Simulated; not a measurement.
# Si2Lu2Au2, r2SCAN: a self-consistent calculation at fixed positions

Program: an electronic-structure code (development build), plane waves with its own PAW datasets. The cell is a known structure type with other elements put in, at an estimated volume. It was generated, and needn't be a real material.

## Input

Lengths are in Å, energies in eV and positions fractional. Keys for the starting density, mixing and convergence are left out.

```yaml
crystal:
  lattice:
    - [4.304931, 0.0, 0.0]
    - [-2.152466, 3.728183, 0.0]
    - [0.0, 0.0, 6.995869]
  atoms:
    - { symbol: Si, position: [0.3333, 0.6667, 0.2886] }
    - { symbol: Si, position: [0.6666, 0.3333, 0.7886] }
    - { symbol: Lu, position: [0.0, 0.0, 0.9941] }
    - { symbol: Lu, position: [0.0, 0.0, 0.4941] }
    - { symbol: Au, position: [0.3333, 0.6667, 0.7] }
    - { symbol: Au, position: [0.6666, 0.3333, 0.2] }
kpoints:
  mp_grid: { grid: [5, 5, 3], shift: [0.0, 0.0, 0.5] }
magnetization:
  spin_polarized: false
scf:
  occupations: { method: fermi_dirac, width: 0.1124 }
  lower_state_search: "off"
hamiltonian:
  pseudopotentials: { kind: paw }
  xc: r2scan
basis:
  ecutwfc: 500
```

## Result

- Free energy: -57097.4906 eV per cell, -9516.2484 eV per atom (its zero depends on the PAW datasets)
- Energy extrapolated to zero smearing: -57097.4708 eV per cell
- Valence electrons: 96
- k-points at the start of the run: 24
- Spin: not polarised

Electrons near each atom are the smooth valence density's integral over a sphere (radii in Å: Si 1.40, Lu 1.40, Au 1.40). The spheres may overlap, only waves up to 11 Å⁻¹ are summed, and the values aren't ionic charges.

| Atom | Electrons |
|---|---|
| Si 1 | 3.50 |
| Si 2 | 3.50 |
| Lu 3 | 22.94 |
| Lu 4 | 22.94 |
| Au 5 | 18.14 |
| Au 6 | 18.14 |

Long-wave Fourier components of the smooth valence density, as the integral over the cell of the density times exp(-iG·r), in electrons:

| h k l | d, Å | Re | Im |
|---|---|---|---|
| 0 1 0 | 3.728 | 22.8 | 0.00 |
| 1 0 0 | 3.728 | 22.8 | -0.01 |
| 1 -1 0 | 3.728 | 22.8 | -0.01 |
| 0 0 2 | 3.498 | 13.0 | -11.2 |
| 0 1 1 | 3.290 | -18.5 | -7.40 |
| 0 1 -1 | 3.290 | 18.5 | -7.40 |
| 1 0 1 | 3.290 | 18.5 | 7.40 |
| 1 0 -1 | 3.290 | -18.5 | 7.39 |
| 1 -1 1 | 3.290 | -18.5 | -7.40 |
| 1 -1 -1 | 3.290 | 18.5 | -7.39 |
| 0 1 2 | 2.551 | 39.3 | 7.79 |
| 0 1 -2 | 2.551 | 39.3 | -7.79 |
| 1 0 2 | 2.551 | 39.3 | 7.79 |
| 1 0 -2 | 2.551 | 39.3 | -7.79 |

This state isn't known to be the ground state.
